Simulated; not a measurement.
# TiC, PBE: a self-consistent calculation at fixed positions

Program: an electronic-structure code (development build), plane waves with its own PAW datasets. The cell matches entry 1539505 of the Crystallography Open Database, at 1.009 times its volume per atom.

## Input

Lengths are in Å, energies in eV and positions fractional. Keys for the starting density, mixing and convergence are left out.

```yaml
crystal:
  lattice:
    - [0.0, 2.181354, 2.181354]
    - [2.181354, 0.0, 2.181354]
    - [2.181354, 2.181354, 0.0]
  atoms:
    - { symbol: Ti, position: [0.0, 0.0, 0.0] }
    - { symbol: C, position: [0.5, 0.5, 0.5] }
kpoints:
  mp_grid: { grid: [7, 7, 7], shift: [0.0, 0.0, 0.0] }
magnetization:
  spin_polarized: false
scf:
  occupations: { method: fermi_dirac }
  lower_state_search: "off"
hamiltonian:
  pseudopotentials: { kind: paw }
  xc: pbe
basis:
  ecutwfc: 420
```

## Result

- Free energy: -2752.2667 eV per cell, -1376.1333 eV per atom (its zero depends on the PAW datasets)
- Energy extrapolated to zero smearing: -2752.2606 eV per cell
- Valence electrons: 16
- k-points at the start of the run: 20
- Spin: not polarised

Electrons near each atom are the smooth valence density's integral over a sphere (radii in Å: Ti 1.40, C 1.06). The spheres may overlap, only waves up to 11 Å⁻¹ are summed, and the values aren't ionic charges.

| Atom | Electrons |
|---|---|
| Ti 1 | 11.44 |
| C 2 | 3.89 |

Long-wave Fourier components of the smooth valence density, as its integral over the cell times exp(-iG·r), in electrons:

| h k l | d, Å | Re | Im |
|---|---|---|---|
| 0 0 1 | 2.519 | 4.30 | 0.00 |
| 0 1 0 | 2.519 | 4.30 | 0.00 |
| 1 0 0 | 2.519 | 4.30 | 0.00 |
| 1 1 1 | 2.519 | 4.30 | 0.00 |
| 0 1 1 | 2.181 | 6.81 | 0.00 |
| 1 0 1 | 2.181 | 6.81 | 0.00 |
| 1 1 0 | 2.181 | 6.81 | 0.00 |
| 0 1 -1 | 1.542 | 3.64 | 0.00 |
| 1 0 -1 | 1.542 | 3.64 | 0.00 |
| 1 1 2 | 1.542 | 3.64 | 0.00 |
| 1 2 1 | 1.542 | 3.64 | 0.00 |
| 1 -1 0 | 1.542 | 3.64 | 0.00 |
| 2 1 1 | 1.542 | 3.64 | 0.00 |
| 0 1 2 | 1.315 | 1.98 | 0.00 |

This state isn't known to be the ground state.
